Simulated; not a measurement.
# ThN, PBE: a self-consistent calculation at fixed positions

Program: an electronic-structure code (development build), plane waves with its own PAW datasets. The cell is a known structure type with other elements put in, then strained and with its atoms displaced. It was generated, and needn't be a real material.

## Input

Lengths are in Å, energies in eV and positions fractional. Keys for the starting density, mixing and convergence are left out.

```yaml
crystal:
  lattice:
    - [0.005479, 2.531498, 2.529357]
    - [2.541073, 0.00049, 2.534347]
    - [2.547859, 2.543273, -0.006296]
  atoms:
    - { symbol: Th, position: [0.950904, 0.994872, 0.153759] }
    - { symbol: "N", position: [0.506857, 0.46778, 0.515114] }
kpoints:
  mp_grid: { grid: [6, 6, 6], shift: [0.0, 0.5, 0.5] }
magnetization:
  spin_polarized: false
scf:
  occupations: { method: fermi_dirac }
  lower_state_search: "off"
hamiltonian:
  pseudopotentials: { kind: paw }
  xc: pbe
basis:
  ecutwfc: 420
```

## Result

- Free energy: -13619.8856 eV per cell, -6809.9428 eV per atom (its zero depends on the PAW datasets)
- Energy extrapolated to zero smearing: -13619.8623 eV per cell
- Valence electrons: 17
- k-points at the start of the run: 108
- Spin: not polarised

Electrons near each atom are the smooth valence density's integral over a sphere (radii in Å: Th 1.40, N 1.02). The spheres may overlap, only waves up to 11 Å⁻¹ are summed, and the values aren't ionic charges.

| Atom | Electrons |
|---|---|
| Th 1 | 8.92 |
| N 2 | 5.02 |

Long-wave Fourier components of the smooth valence density, as its integral over the cell times exp(-iG·r), in electrons:

| h k l | d, Å | Re | Im |
|---|---|---|---|
| 0 0 1 | 2.940 | -1.31 | -2.78 |
| 1 1 1 | 2.930 | -0.42 | -2.42 |
| 0 1 0 | 2.930 | 0.35 | -0.59 |
| 1 0 0 | 2.922 | 0.09 | 1.29 |
| 0 1 1 | 2.542 | 4.53 | -1.75 |
| 1 0 1 | 2.537 | 5.03 | -1.99 |
| 1 1 0 | 2.535 | 5.39 | 1.33 |
| 1 1 2 | 1.800 | 1.68 | -0.49 |
| 0 1 -1 | 1.797 | 1.89 | 0.89 |
| 1 0 -1 | 1.795 | 1.81 | 0.50 |
| 1 2 1 | 1.794 | 1.98 | 0.21 |
| 1 -1 0 | 1.791 | 2.01 | -0.30 |
| 2 1 1 | 1.789 | 2.11 | -0.10 |
| 0 1 2 | 1.535 | -1.02 | 0.02 |

This state isn't known to be the ground state.
